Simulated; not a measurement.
# Ge2O10Ca2N2, PBE: a self-consistent calculation at fixed positions

Program: an electronic-structure code (development build), plane waves with its own PAW datasets. The cell is a known structure type with other elements put in, at an estimated volume. It was generated, and needn't be a real material.

## Input

Lengths are in Å, energies in eV and positions fractional. Keys for the starting density, mixing and convergence are left out.

```yaml
crystal:
  lattice:
    - [3.18917, 4.216471, 0.0]
    - [3.18917, -4.216471, 0.0]
    - [2.85584, 0.0, -6.226219]
  atoms:
    - { symbol: Ge, position: [0.3138, 0.6862, 0.75] }
    - { symbol: Ge, position: [0.6862, 0.3138, 0.25] }
    - { symbol: O, position: [0.6297, 0.7581, 0.5891] }
    - { symbol: O, position: [0.2419, 0.3703, 0.9109] }
    - { symbol: O, position: [0.3703, 0.2419, 0.4109] }
    - { symbol: O, position: [0.7581, 0.6297, 0.0891] }
    - { symbol: Ca, position: [0.3337, 0.6663, 0.25] }
    - { symbol: Ca, position: [0.6663, 0.3337, 0.75] }
    - { symbol: "N", position: [0.0, 0.0, 0.0] }
    - { symbol: "N", position: [0.0, 0.0, 0.5] }
    - { symbol: O, position: [0.3107, 0.9075, 0.8845] }
    - { symbol: O, position: [0.0925, 0.6893, 0.6155] }
    - { symbol: O, position: [0.6893, 0.0925, 0.1155] }
    - { symbol: O, position: [0.9075, 0.3107, 0.3845] }
    - { symbol: O, position: [0.0772, 0.9228, 0.25] }
    - { symbol: O, position: [0.9228, 0.0772, 0.75] }
kpoints:
  mp_grid: { grid: [4, 4, 3], shift: [0.0, 0.0, 0.5] }
magnetization:
  spin_polarized: false
scf:
  occupations: { method: gaussian, width: 0.123 }
  lower_state_search: "off"
hamiltonian:
  pseudopotentials: { kind: paw }
  xc: pbe
basis:
  ecutwfc: 420
```

## Result

- Free energy: -18647.0179 eV per cell, -1165.4386 eV per atom (its zero depends on the PAW datasets)
- Energy extrapolated to zero smearing: -18646.9891 eV per cell
- Valence electrons: 118
- k-points at the start of the run: 17
- Spin: not polarised

Electrons near each atom are the smooth valence density's integral over a sphere (radii in Å: Ge 1.40, O 0.95, Ca 1.40, N 1.02). The spheres may overlap, only waves up to 11 Å⁻¹ are summed, and the values aren't ionic charges.

| Atom | Electrons |
|---|---|
| Ge 1 | 16.57 |
| Ge 2 | 16.57 |
| O 3 | 5.79 |
| O 4 | 5.79 |
| O 5 | 5.79 |
| O 6 | 5.79 |
| Ca 7 | 8.72 |
| Ca 8 | 8.72 |
| N 9 | 4.23 |
| N 10 | 4.23 |
| O 11 | 5.78 |
| O 12 | 5.78 |
| O 13 | 5.78 |
| O 14 | 5.78 |
| O 15 | 5.42 |
| O 16 | 5.42 |

Long-wave Fourier components of the smooth valence density, as its integral over the cell times exp(-iG·r), in electrons:

| h k l | d, Å | Re | Im |
|---|---|---|---|
| 0 1 0 | 4.777 | -1.13 | 0.00 |
| 1 0 0 | 4.777 | -1.13 | 0.00 |
| 0 1 1 | 4.637 | -12.2 | 0.00 |
| 1 0 1 | 4.637 | 12.2 | 0.00 |
| 1 -1 0 | 4.216 | -11.8 | 0.00 |
| 1 -1 1 | 3.491 | -11.6 | 0.00 |
| 1 -1 -1 | 3.491 | 11.6 | 0.00 |
| 0 1 -1 | 3.284 | 16.8 | 0.00 |
| 1 0 -1 | 3.284 | -16.8 | 0.00 |
| 0 1 2 | 3.150 | 27.5 | 0.00 |
| 1 0 2 | 3.150 | 27.5 | 0.00 |
| 0 0 2 | 3.113 | -23.9 | 0.00 |
| 1 1 0 | 2.899 | 33.9 | 0.00 |
| 1 1 2 | 2.776 | -30.5 | 0.00 |

This state isn't known to be the ground state.
